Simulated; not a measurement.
# V2O4, PBE +U: a self-consistent calculation at fixed positions

Program: an electronic-structure code (development build), plane waves with its own PAW datasets. The cell is a known structure type with other elements put in, at an estimated volume. It was generated, and needn't be a real material.

## Input

Lengths are in Å, energies in eV and positions fractional. Keys for the starting density, mixing and convergence are left out.

```yaml
crystal:
  lattice:
    - [4.60952164, 0.0, 0.0]
    - [0.0, 4.60952164, 0.0]
    - [0.0, 0.0, 3.03007678]
  atoms:
    - { symbol: V, position: [0.0, 0.0, 0.0], spin: 1.0 }
    - { symbol: V, position: [0.5, 0.5, 0.5], spin: 1.0 }
    - { symbol: O, position: [0.304, 0.304, 0.0] }
    - { symbol: O, position: [0.696, 0.696, 0.0] }
    - { symbol: O, position: [0.804, 0.196, 0.5] }
    - { symbol: O, position: [0.196, 0.804, 0.5] }
kpoints:
  mp_grid: { grid: [4, 4, 6], shift: [0.0, 0.0, 0.5] }
magnetization:
  spin_polarized: true
scf:
  occupations: { method: fermi_dirac, width: 0.089 }
hamiltonian:
  pseudopotentials: { kind: paw }
  xc: pbe
  hubbard:
    projectors: all-electron-ortho-atomic
    sites: [{ species: V, l: d, u_eff: 6.83 }]
basis:
  ecutwfc: 420
```

## Result

- Free energy: -8087.5033 eV per cell, -1347.9172 eV per atom (its zero depends on the PAW datasets)
- Energy extrapolated to zero smearing: -8087.5033 eV per cell
- Valence electrons: 50
- k-points at the start of the run: 48 (the crystal's symmetry wasn't imposed)
- Spin: collinear
- Total spin moment of the cell: about 2.0 μB

Electrons near each atom are the smooth valence density's integral over a sphere (radii in Å: V 1.40, O 0.95). The spheres may overlap, only waves up to 11 Å⁻¹ are summed, and the values aren't ionic charges. The spin moments are the program's own, from other spheres that don't overlap.

| Atom | Electrons | Spin moment, μB |
|---|---|---|
| V 1 | 12.72 | 0.95 |
| V 2 | 12.72 | 0.95 |
| O 3 | 5.74 | -0.09 |
| O 4 | 5.74 | -0.09 |
| O 5 | 5.74 | -0.09 |
| O 6 | 5.74 | -0.09 |

Long-wave Fourier components of the smooth valence density, as its integral over the cell times exp(-iG·r), in electrons:

| h k l | d, Å | Re | Im |
|---|---|---|---|
| 1 1 0 | 3.259 | 19.1 | 0.00 |
| 1 -1 0 | 3.259 | 19.1 | 0.00 |
| 0 1 1 | 2.532 | 8.84 | 0.00 |
| 0 1 -1 | 2.532 | 8.84 | 0.00 |
| 1 0 1 | 2.532 | 8.84 | 0.00 |
| 1 0 -1 | 2.532 | 8.84 | 0.00 |
| 0 2 0 | 2.305 | 1.90 | 0.00 |
| 2 0 0 | 2.305 | 1.90 | 0.00 |
| 1 1 1 | 2.219 | -12.3 | 0.00 |
| 1 1 -1 | 2.219 | -12.3 | 0.00 |
| 1 -1 1 | 2.219 | 12.3 | 0.00 |
| 1 -1 -1 | 2.219 | 12.3 | 0.00 |
| 1 2 0 | 2.061 | 7.68 | 0.00 |
| 1 -2 0 | 2.061 | -7.68 | 0.00 |

This state isn't known to be the ground state.
